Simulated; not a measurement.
# Sr2F2Zn2P2, r2SCAN: a self-consistent calculation at fixed positions

Program: an electronic-structure code (development build), plane waves with its own PAW datasets. The cell is a known structure type with other elements put in, at an estimated volume, with no exact symmetry. It was generated, and needn't be a real material.

## Input

Lengths are in Å, energies in eV and positions fractional. Keys for the starting density, mixing and convergence are left out.

```yaml
crystal:
  lattice:
    - [4.16193117, 0.0585639, -0.0328232]
    - [0.0585639, 4.07339946, 0.02443648]
    - [-0.07336689, 0.054621, 8.9053901]
  atoms:
    - { symbol: Sr, position: [0.242471, 0.242661, 0.351989] }
    - { symbol: Sr, position: [0.75128, 0.748559, 0.658711] }
    - { symbol: F, position: [0.250197, 0.758844, 0.500735] }
    - { symbol: F, position: [0.749198, 0.243075, 0.498031] }
    - { symbol: Zn, position: [0.250784, 0.754247, 0.997519] }
    - { symbol: Zn, position: [0.741517, 0.257818, 0.999252] }
    - { symbol: P, position: [0.748572, 0.744913, 0.162565] }
    - { symbol: P, position: [0.24222, 0.264618, 0.834355] }
kpoints:
  mp_grid: { grid: [4, 5, 2], shift: [0.5, 0.0, 0.5] }
magnetization:
  spin_polarized: false
scf:
  occupations: { method: fermi_dirac }
  lower_state_search: "off"
hamiltonian:
  pseudopotentials: { kind: paw }
  xc: r2scan
basis:
  ecutwfc: 500
```

## Result

- Free energy: -16910.4569 eV per cell, -2113.8071 eV per atom (its zero depends on the PAW datasets)
- Energy extrapolated to zero smearing: -16910.4568 eV per cell
- Valence electrons: 68
- k-points at the start of the run: 20
- Spin: not polarised

Electrons near each atom are the smooth valence density's integral over a sphere (radii in Å: Sr 1.40, F 0.96, Zn 1.40, P 1.39). The spheres may overlap, only waves up to 11 Å⁻¹ are summed, and the values aren't ionic charges.

| Atom | Electrons |
|---|---|
| Sr 1 | 8.03 |
| Sr 2 | 8.01 |
| F 3 | 6.76 |
| F 4 | 6.76 |
| Zn 5 | 11.29 |
| Zn 6 | 11.29 |
| P 7 | 4.56 |
| P 8 | 4.59 |

Long-wave Fourier components of the smooth valence density, as its integral over the cell times exp(-iG·r), in electrons:

| h k l | d, Å | Re | Im |
|---|---|---|---|
| 0 0 1 | 8.904 | 3.63 | 0.56 |
| 0 0 2 | 4.452 | 24.9 | 0.76 |
| 1 0 0 | 4.160 | -0.13 | -0.01 |
| 0 1 0 | 4.072 | 0.25 | 0.01 |
| 1 0 -1 | 3.793 | 3.96 | 0.41 |
| 1 0 1 | 3.746 | -5.22 | 0.31 |
| 0 1 1 | 3.721 | -6.11 | -0.02 |
| 0 1 -1 | 3.686 | 3.86 | 0.78 |
| 1 0 -2 | 3.065 | -12.9 | -0.81 |
| 0 1 2 | 3.023 | 12.5 | -0.37 |
| 1 0 2 | 3.015 | 11.3 | -0.26 |
| 0 1 -2 | 2.986 | -11.4 | -0.67 |
| 0 0 3 | 2.968 | 11.1 | -0.63 |
| 1 1 0 | 2.953 | 15.1 | -0.70 |

This state isn't known to be the ground state.
